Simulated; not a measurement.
# Cu2H2, LDA: a self-consistent calculation at fixed positions

Program: an electronic-structure code (development build), plane waves with its own PAW datasets. The cell is strained, with displaced atoms. It was generated, and needn't be a real material.

## Input

Lengths are in Å, energies in eV and positions fractional. Keys for the starting density, mixing and convergence are left out.

```yaml
crystal:
  lattice:
    - [1.497804, 2.519194, 0.007261]
    - [-1.482116, 2.510137, 0.028227]
    - [-0.033439, 0.032677, 4.52574]
  atoms:
    - { symbol: Cu, position: [0.32731, 0.325143, 0.992597], spin: 1, spin_axis: [-0.47596, -0.74164, 0.47269] }
    - { symbol: Cu, position: [0.689007, 0.637646, 0.490222], spin: 1, spin_axis: [-0.65048, -0.66421, -0.36838] }
    - { symbol: H, position: [0.330909, 0.352184, 0.436624] }
    - { symbol: H, position: [0.647518, 0.617715, 0.878944] }
kpoints:
  mp_grid: { grid: [7, 7, 4], shift: [0.0, 0.5, 0.5] }
magnetization:
  noncollinear: true
  spin_orbit: false
scf:
  occupations: { method: methfessel_paxton, width: 0.0136 }
hamiltonian:
  pseudopotentials: { kind: paw }
  xc: lda
basis:
  ecutwfc: 420
```

## Result

- Free energy: -13141.9694 eV per cell, -3285.4924 eV per atom (its zero depends on the PAW datasets)
- Energy extrapolated to zero smearing: -13141.9694 eV per cell
- Valence electrons: 40
- k-points at the start of the run: 98
- Spin: spinor wavefunctions, with every site's spin moment under 0.01 μB

Electrons near each atom are the smooth valence density's integral over a sphere (radii in Å: Cu 1.40, H 0.66). The spheres may overlap, only waves up to 11 Å⁻¹ are summed, and the values aren't ionic charges.

| Atom | Electrons |
|---|---|
| Cu 1 | 18.53 |
| Cu 2 | 18.68 |
| H 3 | 0.69 |
| H 4 | 0.70 |

Long-wave Fourier components of the smooth valence density, as the integral over the cell of the density times exp(-iG·r), in electrons:

| h k l | d, Å | Re | Im |
|---|---|---|---|
| 0 0 1 | 4.525 | -0.14 | 0.00 |
| 1 0 0 | 2.571 | -11.9 | 0.54 |
| 0 1 0 | 2.556 | -15.6 | -1.81 |
| 1 1 0 | 2.514 | -14.0 | -0.94 |
| 0 0 2 | 2.263 | 25.1 | 3.53 |
| 0 1 1 | 2.245 | 3.10 | -19.7 |
| 1 0 -1 | 2.240 | -1.94 | -21.6 |
| 1 0 1 | 2.230 | -0.38 | -21.7 |
| 1 1 1 | 2.211 | -1.86 | 20.2 |
| 0 1 -1 | 2.207 | 1.66 | -19.7 |
| 1 1 -1 | 2.185 | -0.58 | 19.9 |
| 0 1 2 | 1.711 | -11.2 | -3.06 |
| 1 0 -2 | 1.703 | -8.03 | 1.39 |
| 1 0 2 | 1.694 | -8.69 | -0.96 |

This state isn't known to be the ground state.
